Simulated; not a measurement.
# Zn2Si2Eu2, r2SCAN: a self-consistent calculation at fixed positions

Program: an electronic-structure code (development build), plane waves with its own PAW datasets. The cell is strained, with displaced atoms. It was generated, and needn't be a real material.

## Input

Lengths are in Å, energies in eV and positions fractional. Keys for the starting density, mixing and convergence are left out.

```yaml
crystal:
  lattice:
    - [2.153158, 3.740007, -0.016917]
    - [-2.155976, 3.741633, -0.042968]
    - [0.052175, -0.069245, 8.645583]
  atoms:
    - { symbol: Zn, position: [0.334489, 0.312961, 0.245195] }
    - { symbol: Zn, position: [0.682524, 0.619925, 0.764443] }
    - { symbol: Si, position: [0.332144, 0.312222, 0.767497] }
    - { symbol: Si, position: [0.733197, 0.641037, 0.229436] }
    - { symbol: Eu, position: [0.09828, 0.892608, 0.992386] }
    - { symbol: Eu, position: [0.987729, 0.963315, 0.487878] }
kpoints:
  mp_grid: { grid: [5, 5, 2], shift: [0.0, 0.5, 0.0] }
magnetization:
  spin_polarized: false
scf:
  occupations: { method: fermi_dirac }
  lower_state_search: standard
hamiltonian:
  pseudopotentials: { kind: paw }
  xc: r2scan
basis:
  ecutwfc: 500
```

## Result

- Free energy: -25477.8905 eV per cell, -4246.3151 eV per atom (its zero depends on the PAW datasets)
- Energy extrapolated to zero smearing: -25477.7318 eV per cell
- Valence electrons: 66
- k-points at the start of the run: 26
- Spin: not polarised

Electrons near each atom are the smooth valence density's integral over a sphere (radii in Å: Zn 1.40, Si 1.40, Eu 1.40). The spheres may overlap, only waves up to 11 Å⁻¹ are summed, and the values aren't ionic charges.

| Atom | Electrons |
|---|---|
| Zn 1 | 11.46 |
| Zn 2 | 11.42 |
| Si 3 | 3.32 |
| Si 4 | 3.34 |
| Eu 5 | 14.70 |
| Eu 6 | 14.63 |

Long-wave Fourier components of the smooth valence density, as its integral over the cell times exp(-iG·r), in electrons:

| h k l | d, Å | Re | Im |
|---|---|---|---|
| 0 0 1 | 8.644 | 2.27 | -0.47 |
| 0 0 2 | 4.322 | 0.58 | 4.23 |
| 1 1 0 | 3.740 | 11.0 | 2.89 |
| 0 1 0 | 3.735 | 7.51 | 7.20 |
| 1 0 0 | 3.733 | 10.8 | -5.04 |
| 1 1 -1 | 3.453 | -13.9 | -5.62 |
| 0 1 -1 | 3.452 | 9.08 | 7.71 |
| 1 0 1 | 3.430 | -15.3 | -6.60 |
| 1 0 -1 | 3.424 | 10.3 | -6.31 |
| 1 1 1 | 3.413 | 13.5 | -0.79 |
| 0 1 1 | 3.406 | -15.0 | 1.45 |
| 0 0 3 | 2.881 | -3.46 | -0.53 |
| 0 1 -2 | 2.852 | 27.8 | 8.71 |
| 1 1 -2 | 2.851 | 25.4 | 2.22 |

This state isn't known to be the ground state.
